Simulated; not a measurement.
# Nb6In2, PBEsol: a self-consistent calculation at fixed positions

Program: an electronic-structure code (development build), plane waves with its own PAW datasets. The cell is disordered. It was generated, and needn't be a real material.

## Input

Lengths are in Å, energies in eV and positions fractional. Keys for the starting density, mixing and convergence are left out.

```yaml
crystal:
  lattice:
    - [5.899975, -0.141139, -0.436126]
    - [-0.299949, 4.640222, -0.332739]
    - [0.613029, -0.529572, 5.924801]
  atoms:
    - { symbol: Nb, position: [0.713492, 0.885076, 0.438159] }
    - { symbol: Nb, position: [0.982999, 0.41382, 0.432647] }
    - { symbol: Nb, position: [0.560456, 0.963252, 0.912276] }
    - { symbol: Nb, position: [0.562771, 0.414376, 0.664009] }
    - { symbol: Nb, position: [0.165933, 0.705501, 0.083128] }
    - { symbol: Nb, position: [0.203894, 0.970464, 0.586349] }
    - { symbol: In, position: [0.987095, 0.164548, 0.978272] }
    - { symbol: In, position: [0.396064, 0.325974, 0.252141] }
kpoints:
  mp_grid: { grid: [3, 4, 3], shift: [0.0, 0.0, 0.0] }
magnetization:
  spin_polarized: false
scf:
  occupations: { method: fermi_dirac, width: 0.0393 }
  lower_state_search: "off"
hamiltonian:
  pseudopotentials: { kind: paw }
  xc: pbesol
basis:
  ecutwfc: 420
```

## Result

- Free energy: -38016.6338 eV per cell, -4752.0792 eV per atom (its zero depends on the PAW datasets)
- Energy extrapolated to zero smearing: -38016.6063 eV per cell
- Valence electrons: 104
- k-points at the start of the run: 19
- Spin: not polarised

Electrons near each atom are the smooth valence density's integral over a sphere (radii in Å: Nb 1.40, In 1.40). The spheres may overlap, only waves up to 11 Å⁻¹ are summed, and the values aren't ionic charges.

| Atom | Electrons |
|---|---|
| Nb 1 | 11.33 |
| Nb 2 | 11.55 |
| Nb 3 | 11.55 |
| Nb 4 | 11.52 |
| Nb 5 | 11.43 |
| Nb 6 | 11.39 |
| In 7 | 11.93 |
| In 8 | 11.93 |

Long-wave Fourier components of the smooth valence density, as its integral over the cell times exp(-iG·r), in electrons:

| h k l | d, Å | Re | Im |
|---|---|---|---|
| 1 0 0 | 5.897 | -0.95 | -5.69 |
| 0 0 1 | 5.897 | -5.35 | -2.95 |
| 0 1 0 | 4.583 | 7.40 | -7.85 |
| 1 0 1 | 4.207 | -4.33 | -13.3 |
| 1 0 -1 | 4.133 | 8.40 | 0.15 |
| 0 1 -1 | 3.945 | 7.87 | -8.33 |
| 1 -1 0 | 3.765 | -0.79 | 2.78 |
| 1 1 0 | 3.488 | -0.22 | 2.26 |
| 1 -1 1 | 3.406 | -3.16 | 9.40 |
| 0 1 1 | 3.362 | 5.61 | 8.91 |
| 1 1 -1 | 3.164 | -5.94 | -4.20 |
| 1 -1 -1 | 2.982 | -11.7 | 9.90 |
| 2 0 0 | 2.948 | 10.6 | -11.8 |
| 0 0 2 | 2.948 | 15.2 | 0.25 |

This state isn't known to be the ground state.
